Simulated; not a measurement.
# V4Zr2, r2SCAN: a self-consistent calculation at fixed positions

Program: an electronic-structure code (development build), plane waves with its own PAW datasets. The cell is a slab in vacuum. It was generated, and needn't be a real material.

## Input

Lengths are in Å, energies in eV and positions fractional. Keys for the starting density, mixing and convergence are left out.

```yaml
crystal:
  lattice:
    - [9.325331, 0.0, 0.0]
    - [-1.595533, 4.928405, 0.0]
    - [0.0, 0.0, 11.517312]
  atoms:
    - { symbol: V, position: [0.875837, 0.460172, 0.115547] }
    - { symbol: V, position: [0.65165, 0.08721, 0.01108] }
    - { symbol: V, position: [0.15155, 0.614092, 0.007657] }
    - { symbol: V, position: [0.650925, 0.616742, 0.009855] }
    - { symbol: Zr, position: [0.418495, 0.736569, 0.184654] }
    - { symbol: Zr, position: [0.319589, 0.189249, 0.03342] }
kpoints:
  mp_grid: { grid: [2, 4, 1], shift: [0.0, 0.0, 0.0] }
magnetization:
  spin_polarized: false
scf:
  occupations: { method: gaussian, width: 0.0132 }
  lower_state_search: "off"
hamiltonian:
  pseudopotentials: { kind: paw }
  xc: r2scan
basis:
  ecutwfc: 500
```

## Result

- Free energy: -20039.1570 eV per cell, -3339.8595 eV per atom (its zero depends on the PAW datasets)
- Energy extrapolated to zero smearing: -20039.1570 eV per cell
- Valence electrons: 76
- k-points at the start of the run: 6
- Spin: not polarised

Electrons near each atom are the smooth valence density's integral over a sphere (radii in Å: V 1.40, Zr 1.40). The spheres may overlap, only waves up to 11 Å⁻¹ are summed, and the values aren't ionic charges.

| Atom | Electrons |
|---|---|
| V 1 | 11.69 |
| V 2 | 11.86 |
| V 3 | 11.70 |
| V 4 | 11.83 |
| Zr 5 | 9.79 |
| Zr 6 | 9.78 |

Long-wave Fourier components of the smooth valence density, as its integral over the cell times exp(-iG·r), in electrons:

| h k l | d, Å | Re | Im |
|---|---|---|---|
| 0 0 1 | 11.517 | 62.7 | -23.3 |
| 1 0 0 | 8.872 | -12.5 | 3.39 |
| 1 0 1 | 7.029 | -8.82 | 8.77 |
| 1 0 -1 | 7.029 | -8.27 | 0.51 |
| 0 0 2 | 5.759 | 37.5 | -26.8 |
| 1 -1 0 | 5.013 | -16.6 | 0.58 |
| 0 1 0 | 4.928 | -14.5 | 6.51 |
| 1 0 2 | 4.830 | -1.11 | 6.22 |
| 1 0 -2 | 4.830 | -5.84 | 4.28 |
| 1 -1 1 | 4.597 | -9.69 | 5.97 |
| 1 -1 -1 | 4.597 | -14.6 | -10.8 |
| 0 1 1 | 4.531 | -6.83 | 9.19 |
| 0 1 -1 | 4.531 | -16.1 | -4.47 |
| 2 0 0 | 4.436 | -10.9 | -5.55 |

This state isn't known to be the ground state.
